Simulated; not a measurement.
# O3Tb2, r2SCAN: a self-consistent calculation at fixed positions

Program: an electronic-structure code (development build), plane waves with its own PAW datasets. The cell is a slab in vacuum. It was generated, and needn't be a real material.

## Input

Lengths are in Å, energies in eV and positions fractional. Keys for the starting density, mixing and convergence are left out.

```yaml
crystal:
  lattice:
    - [3.929367, 0.0, 0.0]
    - [1.968237, 3.396481, 0.0]
    - [0.0, 0.0, 21.73847325]
  atoms:
    - { symbol: O, position: [0.036659, 0.957328, 0.60898818] }
    - { symbol: O, position: [0.305404, 0.329079, 0.51364975] }
    - { symbol: O, position: [0.718357, 0.684691, 0.42648284] }
    - { symbol: Tb, position: [0.3041, 0.308822, 0.39101182] }
    - { symbol: Tb, position: [0.688555, 0.642435, 0.54158658] }
kpoints:
  mp_grid: { grid: [5, 5, 1], shift: [0.5, 0.0, 0.0] }
magnetization:
  spin_polarized: false
scf:
  occupations: { method: fermi_dirac }
hamiltonian:
  pseudopotentials: { kind: paw }
  xc: r2scan
efield:
  axis: 3
  dipole_correction: true
basis:
  ecutwfc: 500
```

## Result

- Free energy: -21611.8912 eV per cell, -4322.3782 eV per atom (its zero depends on the PAW datasets)
- Energy extrapolated to zero smearing: -21611.7322 eV per cell
- Valence electrons: 56
- k-points at the start of the run: 13
- Spin: not polarised

Electrons near each atom are the smooth valence density's integral over a sphere (radii in Å: O 0.95, Tb 1.40). The spheres may overlap, only waves up to 11 Å⁻¹ are summed, and the values aren't ionic charges.

| Atom | Electrons |
|---|---|
| O 1 | 5.35 |
| O 2 | 5.65 |
| O 3 | 5.67 |
| Tb 4 | 16.80 |
| Tb 5 | 16.62 |

Long-wave Fourier components of the smooth valence density, as its integral over the cell times exp(-iG·r), in electrons:

| h k l | d, Å | Re | Im |
|---|---|---|---|
| 0 0 1 | 21.738 | -48.6 | -5.29 |
| 0 0 2 | 10.869 | 29.8 | 6.50 |
| 0 0 3 | 7.246 | -8.17 | -2.22 |
| 0 0 4 | 5.435 | -7.86 | -5.91 |
| 0 0 5 | 4.348 | 13.9 | 14.6 |
| 0 0 6 | 3.623 | -10.5 | -20.6 |
| 1 1 0 | 3.403 | -18.3 | -1.64 |
| 1 0 0 | 3.400 | -6.96 | -1.19 |
| 0 1 0 | 3.397 | -12.1 | -0.51 |
| 1 1 1 | 3.362 | 22.7 | 11.9 |
| 1 1 -1 | 3.362 | 10.2 | -6.18 |
| 1 0 1 | 3.359 | -0.42 | 3.84 |
| 1 0 -1 | 3.359 | 13.9 | -5.51 |
| 0 1 1 | 3.356 | 3.29 | 3.43 |

This state isn't known to be the ground state.
